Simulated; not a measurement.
# RhVO2, PBE with spin-orbit coupling: a self-consistent calculation at fixed positions

Program: an electronic-structure code (development build), plane waves with its own PAW datasets. The cell is a known structure type with other elements put in, at an estimated volume. It was generated, and needn't be a real material.

## Input

Lengths are in Å, energies in eV and positions fractional. Keys for the starting density, mixing and convergence are left out.

```yaml
crystal:
  lattice:
    - [3.11558081, 0.0, 0.0]
    - [-1.5577904, 2.69817478, 0.0]
    - [0.0, -1.79877948, 5.79717997]
  atoms:
    - { symbol: Rh, position: [0.5, 0.0, 0.5], spin: 1, spin_axis: [1.0, 0.0, 0.0] }
    - { symbol: V, position: [0.0, 0.0, 0.0], spin: 2, spin_axis: [1.0, 0.0, 0.0] }
    - { symbol: O, position: [0.111, 0.222, 0.333] }
    - { symbol: O, position: [0.889, 0.778, 0.667] }
kpoints:
  mp_grid: { grid: [7, 7, 3], shift: [0.0, 0.5, 0.0] }
magnetization:
  noncollinear: true
  spin_orbit: true
scf:
  occupations: { method: fermi_dirac, width: 0.0245 }
hamiltonian:
  pseudopotentials: { kind: paw_fr }
  xc: pbe
basis:
  ecutwfc: 420
```

## Result

The moments were held by a constraint that the input above leaves out: spin_locking {"lock_directions": true}.

- Free energy: -10449.6625 eV per cell, -2612.4156 eV per atom (its zero depends on the PAW datasets)
- Energy extrapolated to zero smearing: -10449.6598 eV per cell
- Valence electrons: 42
- k-points at the start of the run: 44
- Spin: spinor wavefunctions
- Total spin moment of the cell: about (2.2, 0.0, 0.0) μB

Electrons near each atom are the smooth valence density's integral over a sphere (radii in Å: Rh 1.40, V 1.40, O 0.95). The spheres may overlap, only waves up to 11 Å⁻¹ are summed, and the values aren't ionic charges. The spin moments are the program's own, under a smooth weight round each atom that overlaps its neighbours', so an atom can show some of a neighbour's spin and they needn't add up to the total.

| Atom | Electrons | Spin moment (x, y, z), μB |
|---|---|---|
| Rh 1 | 16.71 | 0.19, 0.00, 0.00 |
| V 2 | 12.29 | 1.60, 0.00, 0.00 |
| O 3 | 5.74 | 0.12, 0.00, 0.00 |
| O 4 | 5.74 | 0.12, 0.00, 0.00 |

Long-wave Fourier components of the smooth valence density, as its integral over the cell times exp(-iG·r), in electrons:

| h k l | d, Å | Re | Im |
|---|---|---|---|
| 0 0 1 | 5.797 | -8.97 | 0.00 |
| 0 0 2 | 2.899 | 14.1 | 0.00 |
| 0 1 -1 | 2.666 | 4.18 | 0.00 |
| 1 0 0 | 2.666 | 4.18 | 0.00 |
| 1 -1 0 | 2.666 | 4.18 | 0.00 |
| 0 1 0 | 2.577 | 18.0 | 0.00 |
| 1 0 -1 | 2.577 | 18.0 | 0.00 |
| 1 -1 1 | 2.577 | 18.0 | 0.00 |
| 0 1 -2 | 2.293 | 8.11 | 0.00 |
| 1 -1 -1 | 2.293 | 8.11 | 0.00 |
| 1 0 1 | 2.293 | 8.11 | 0.00 |
| 0 1 1 | 2.132 | -7.30 | 0.00 |
| 1 -1 2 | 2.132 | -7.30 | 0.00 |
| 1 0 -2 | 2.132 | -7.30 | 0.00 |
